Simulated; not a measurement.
# Lu4Si4Mn4, r2SCAN: a self-consistent calculation at fixed positions

Program: an electronic-structure code (development build), plane waves with its own PAW datasets. The cell is strained, with displaced atoms. It was generated, and needn't be a real material.

## Input

Lengths are in Å, energies in eV and positions fractional. Keys for the starting density, mixing and convergence are left out.

```yaml
crystal:
  lattice:
    - [6.886769, -0.014134, 0.045045]
    - [-0.008211, 3.914229, 0.003047]
    - [0.051775, 0.00603, 7.631342]
  atoms:
    - { symbol: Lu, position: [0.015958, 0.282849, 0.685437] }
    - { symbol: Lu, position: [0.490919, 0.78064, 0.196999] }
    - { symbol: Lu, position: [0.545085, 0.280705, 0.822557] }
    - { symbol: Lu, position: [0.997039, 0.778758, 0.311874] }
    - { symbol: Si, position: [0.29747, 0.256591, 0.335746] }
    - { symbol: Si, position: [0.196646, 0.7119, 0.890711] }
    - { symbol: Si, position: [0.787288, 0.260797, 0.112445] }
    - { symbol: Si, position: [0.715544, 0.794261, 0.62656] }
    - { symbol: Mn, position: [0.143888, 0.218379, 0.063957] }
    - { symbol: Mn, position: [0.349035, 0.750671, 0.581842] }
    - { symbol: Mn, position: [0.681668, 0.231034, 0.430586] }
    - { symbol: Mn, position: [0.833337, 0.687589, 0.930414] }
kpoints:
  mp_grid: { grid: [3, 5, 3], shift: [0.5, 0.0, 0.5] }
magnetization:
  spin_polarized: false
scf:
  occupations: { method: fermi_dirac }
  lower_state_search: "off"
hamiltonian:
  pseudopotentials: { kind: paw }
  xc: r2scan
basis:
  ecutwfc: 500
```

## Result

- Free energy: -77148.2543 eV per cell, -6429.0212 eV per atom (its zero depends on the PAW datasets)
- Energy extrapolated to zero smearing: -77147.9867 eV per cell
- Valence electrons: 176
- k-points at the start of the run: 23
- Spin: not polarised

Electrons near each atom are the smooth valence density's integral over a sphere (radii in Å: Lu 1.40, Si 1.40, Mn 1.40). The spheres may overlap, only waves up to 11 Å⁻¹ are summed, and the values aren't ionic charges.

| Atom | Electrons |
|---|---|
| Lu 1 | 23.01 |
| Lu 2 | 23.07 |
| Lu 3 | 23.04 |
| Lu 4 | 22.98 |
| Si 5 | 3.63 |
| Si 6 | 3.63 |
| Si 7 | 3.77 |
| Si 8 | 3.70 |
| Mn 9 | 14.83 |
| Mn 10 | 14.38 |
| Mn 11 | 14.61 |
| Mn 12 | 14.87 |

Long-wave Fourier components of the smooth valence density, as the integral over the cell of the density times exp(-iG·r), in electrons:

| h k l | d, Å | Re | Im |
|---|---|---|---|
| 0 0 1 | 7.631 | 1.63 | -0.35 |
| 1 0 0 | 6.886 | 2.67 | 5.87 |
| 1 0 1 | 5.147 | -9.38 | 1.83 |
| 1 0 -1 | 5.079 | -2.21 | 1.65 |
| 0 1 0 | 3.914 | -1.40 | -0.65 |
| 0 0 2 | 3.815 | -25.2 | 2.16 |
| 0 1 1 | 3.485 | 39.7 | -18.9 |
| 0 1 -1 | 3.481 | -47.8 | 13.9 |
| 2 0 0 | 3.443 | 46.0 | -9.98 |
| 1 -1 0 | 3.409 | -7.76 | -0.53 |
| 1 1 0 | 3.397 | 3.39 | -8.13 |
| 1 0 2 | 3.356 | -28.1 | -0.25 |
| 1 0 -2 | 3.319 | 31.9 | 2.87 |
| 2 0 1 | 3.154 | 0.38 | -8.77 |

This state isn't known to be the ground state. Spin polarisation was switched off, and a magnetic state may lie much lower.
